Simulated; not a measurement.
# Li2V4O8, PBE +U: a self-consistent calculation at fixed positions

Program: an electronic-structure code (development build), plane waves with its own PAW datasets. The cell is a known structure type with other elements put in, at an estimated volume. It was generated, and needn't be a real material.

## Input

Lengths are in Å, energies in eV and positions fractional. Keys for the starting density, mixing and convergence are left out.

```yaml
crystal:
  lattice:
    - [0.0, 4.13933705, 4.13933705]
    - [4.13933705, 0.0, 4.13933705]
    - [4.13933705, 4.13933705, 0.0]
  atoms:
    - { symbol: Li, position: [0.125, 0.125, 0.125], spin: 0.0 }
    - { symbol: Li, position: [0.875, 0.875, 0.875], spin: 0.0 }
    - { symbol: V, position: [0.5, 0.5, 0.5], spin: 2.0 }
    - { symbol: V, position: [0.0, 0.5, 0.5], spin: -2.0 }
    - { symbol: V, position: [0.5, 0.5, 0.0], spin: 2.0 }
    - { symbol: V, position: [0.5, 0.0, 0.5], spin: -2.0 }
    - { symbol: O, position: [0.26341, 0.26341, 0.26341], spin: 0.0 }
    - { symbol: O, position: [0.29023, 0.73659, 0.73659], spin: 0.0 }
    - { symbol: O, position: [0.26341, 0.26341, 0.70977], spin: 0.0 }
    - { symbol: O, position: [0.73659, 0.29023, 0.73659], spin: 0.0 }
    - { symbol: O, position: [0.70977, 0.26341, 0.26341], spin: 0.0 }
    - { symbol: O, position: [0.73659, 0.73659, 0.73659], spin: 0.0 }
    - { symbol: O, position: [0.26341, 0.70977, 0.26341], spin: 0.0 }
    - { symbol: O, position: [0.73659, 0.73659, 0.29023], spin: 0.0 }
kpoints:
  mp_grid: { grid: [4, 4, 4], shift: [0.0, 0.0, 0.0] }
magnetization:
  spin_polarized: true
scf:
  occupations: { method: fermi_dirac }
hamiltonian:
  pseudopotentials: { kind: paw }
  xc: pbe
  hubbard:
    projectors: all-electron-ortho-atomic
    sites: [{ species: V, l: d, u_eff: 5.63 }]
basis:
  ecutwfc: 420
```

## Result

- Free energy: -16594.1130 eV per cell, -1185.2938 eV per atom (its zero depends on the PAW datasets)
- Energy extrapolated to zero smearing: -16594.1129 eV per cell
- Valence electrons: 106
- k-points at the start of the run: 36 (the crystal's symmetry wasn't imposed)
- Spin: collinear
- Total spin moment of the cell: about 0.0 μB

Electrons near each atom are the smooth valence density's integral over a sphere (radii in Å: Li 1.40, V 1.40, O 0.95). The spheres may overlap, only waves up to 11 Å⁻¹ are summed, and the values aren't ionic charges. The spin moments are the program's own, from other spheres that don't overlap.

| Atom | Electrons | Spin moment, μB |
|---|---|---|
| Li 1 | 3.46 | 0.00 |
| Li 2 | 3.46 | 0.00 |
| V 3 | 13.06 | 0.84 |
| V 4 | 13.07 | -0.84 |
| V 5 | 13.21 | 1.50 |
| V 6 | 13.21 | -1.50 |
| O 7 | 5.81 | 0.03 |
| O 8 | 5.81 | -0.03 |
| O 9 | 5.80 | -0.01 |
| O 10 | 5.80 | 0.01 |
| O 11 | 5.81 | -0.03 |
| O 12 | 5.81 | 0.03 |
| O 13 | 5.80 | 0.01 |
| O 14 | 5.80 | -0.01 |

Long-wave Fourier components of the smooth valence density, as its integral over the cell times exp(-iG·r), in electrons:

| h k l | d, Å | Re | Im |
|---|---|---|---|
| 0 0 1 | 4.780 | -22.9 | 0.00 |
| 0 1 0 | 4.780 | -22.9 | 0.00 |
| 1 0 0 | 4.780 | -23.1 | 0.00 |
| 1 1 1 | 4.780 | 23.1 | 0.00 |
| 0 1 1 | 4.139 | -0.23 | 0.00 |
| 0 1 -1 | 2.927 | 4.44 | 0.00 |
| 1 0 -1 | 2.927 | 4.80 | 0.00 |
| 1 1 2 | 2.927 | -4.80 | 0.00 |
| 1 2 1 | 2.927 | -4.80 | 0.00 |
| 1 -1 0 | 2.927 | 4.80 | 0.00 |
| 2 1 1 | 2.927 | -5.06 | 0.00 |
| 0 1 2 | 2.496 | -15.1 | 0.00 |
| 0 2 1 | 2.496 | -15.1 | 0.00 |
| 1 0 2 | 2.496 | -15.4 | 0.00 |

This state isn't known to be the ground state.
